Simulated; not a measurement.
# Si2Pt2Th, PBE: a self-consistent calculation at fixed positions

Program: an electronic-structure code (development build), plane waves with its own PAW datasets. The cell is strained, with displaced atoms. It was generated, and needn't be a real material.

## Input

Lengths are in Å, energies in eV and positions fractional. Keys for the starting density, mixing and convergence are left out.

```yaml
crystal:
  lattice:
    - [0.011848, 4.311632, -0.000959]
    - [4.373464, 0.011848, 0.013934]
    - [2.176635, 2.162843, -4.948416]
  atoms:
    - { symbol: Si, position: [0.292689, 0.259588, 0.30475] }
    - { symbol: Si, position: [0.56787, 0.612556, 0.803418] }
    - { symbol: Pt, position: [0.753168, 0.332752, 0.462958] }
    - { symbol: Pt, position: [0.201056, 0.734569, 0.457379] }
    - { symbol: Th, position: [0.880309, 0.021364, 0.0425] }
kpoints:
  mp_grid: { grid: [5, 5, 4], shift: [0.0, 0.0, 0.5] }
magnetization:
  spin_polarized: false
scf:
  occupations: { method: fermi_dirac }
  lower_state_search: "off"
hamiltonian:
  pseudopotentials: { kind: paw }
  xc: pbe
basis:
  ecutwfc: 420
```

## Result

- Free energy: -39554.3602 eV per cell, -7910.8720 eV per atom (its zero depends on the PAW datasets)
- Energy extrapolated to zero smearing: -39554.3122 eV per cell
- Valence electrons: 56
- k-points at the start of the run: 50
- Spin: not polarised

Electrons near each atom are the smooth valence density's integral over a sphere (radii in Å: Si 1.40, Pt 1.40, Th 1.40). The spheres may overlap, only waves up to 11 Å⁻¹ are summed, and the values aren't ionic charges.

| Atom | Electrons |
|---|---|
| Si 1 | 4.48 |
| Si 2 | 3.32 |
| Pt 3 | 17.30 |
| Pt 4 | 17.41 |
| Th 5 | 8.59 |

Long-wave Fourier components of the smooth valence density, as its integral over the cell times exp(-iG·r), in electrons:

| h k l | d, Å | Re | Im |
|---|---|---|---|
| 0 0 1 | 4.955 | -21.3 | -9.44 |
| 0 1 0 | 4.011 | -3.50 | 0.20 |
| 0 1 1 | 3.992 | 10.6 | -2.32 |
| 1 0 1 | 3.954 | -2.09 | 0.68 |
| 1 0 0 | 3.953 | 6.36 | 3.70 |
| 1 1 1 | 3.079 | -13.8 | -1.10 |
| 1 -1 0 | 3.062 | -16.0 | -4.56 |
| 0 1 -1 | 2.644 | 8.45 | -1.21 |
| 0 1 2 | 2.628 | -3.37 | -3.72 |
| 1 0 2 | 2.623 | 6.48 | 2.64 |
| 1 0 -1 | 2.622 | -0.63 | 3.39 |
| 1 1 0 | 2.620 | 18.6 | -0.02 |
| 1 -1 1 | 2.610 | 17.2 | 12.3 |
| 1 1 2 | 2.610 | 18.2 | 7.11 |

This state isn't known to be the ground state.
